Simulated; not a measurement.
# Tm2Pt4, a composed functional: a self-consistent calculation at fixed positions

Program: an electronic-structure code (development build), plane waves with its own PAW datasets. The cell is a known structure type with other elements put in, at an estimated volume. It was generated, and needn't be a real material.

## Input

Lengths are in Å, energies in eV and positions fractional. Keys for the starting density, mixing and convergence are left out.

```yaml
crystal:
  lattice:
    - [0.0, 3.7585556, 3.7585556]
    - [3.7585556, 0.0, 3.7585556]
    - [3.7585556, 3.7585556, 0.0]
  atoms:
    - { symbol: Tm, position: [0.0, 0.0, 0.0], spin: 2.0 }
    - { symbol: Tm, position: [0.25, 0.25, 0.25], spin: 2.0 }
    - { symbol: Pt, position: [0.625, 0.625, 0.625], spin: 0.0 }
    - { symbol: Pt, position: [0.125, 0.625, 0.625], spin: 0.0 }
    - { symbol: Pt, position: [0.625, 0.625, 0.125], spin: 0.0 }
    - { symbol: Pt, position: [0.625, 0.125, 0.625], spin: 0.0 }
kpoints:
  mp_grid: { grid: [3, 3, 3], shift: [0, 0, 0] }
magnetization:
  spin_polarized: true
scf:
  occupations: { method: fermi_dirac }
hamiltonian:
  pseudopotentials: { kind: paw }
  xc: { exchange: pbe, correlation: pbe, exx: { coeff: 0.061 } }
basis:
  ecutwfc: 420
```

## Result

The hybrid ran on the mesh above. Its free energy and density were then corrected to a 4×4×4 mesh, by adding the change that a PBE run showed between the two meshes.

- Free energy: -75919.0879 eV per cell, -12653.1813 eV per atom (its zero depends on the PAW datasets)
- Valence electrons: 118
- Spin: collinear
- Total spin moment of the cell: about 2.9 μB

Electrons near each atom are the smooth valence density's integral over a sphere (radii in Å: Tm 1.40, Pt 1.40). The spheres may overlap, only waves up to 11 Å⁻¹ are summed, and the values aren't ionic charges. The spin moments are the program's own, from other spheres that don't overlap.

| Atom | Electrons | Spin moment, μB |
|---|---|---|
| Tm 1 | 20.93 | 1.41 |
| Tm 2 | 20.93 | 1.41 |
| Pt 3 | 17.32 | -0.01 |
| Pt 4 | 17.32 | -0.01 |
| Pt 5 | 17.32 | -0.01 |
| Pt 6 | 17.32 | -0.01 |

Long-wave Fourier components of the smooth valence density, as its integral over the cell times exp(-iG·r), in electrons:

| h k l | d, Å | Re | Im |
|---|---|---|---|
| 0 0 1 | 4.340 | -1.15 | 1.15 |
| 0 1 0 | 4.340 | -1.15 | 1.15 |
| 1 0 0 | 4.340 | -1.15 | 1.15 |
| 1 1 1 | 4.340 | -1.15 | -1.15 |
| 0 1 -1 | 2.658 | 29.1 | 0.00 |
| 1 0 -1 | 2.658 | 29.1 | 0.00 |
| 1 1 2 | 2.658 | 29.1 | 0.00 |
| 1 -1 0 | 2.658 | 29.1 | 0.00 |
| 1 2 1 | 2.658 | 29.1 | 0.00 |
| 2 1 1 | 2.658 | 29.1 | 0.00 |
| 0 1 2 | 2.267 | 24.0 | 24.0 |
| 0 2 1 | 2.267 | 24.0 | 24.0 |
| 1 0 2 | 2.267 | 24.0 | 24.0 |
| 1 1 -1 | 2.267 | 24.0 | -24.0 |

This state isn't known to be the ground state. An open f shell has many self-consistent states, and a run often ends in a higher one.
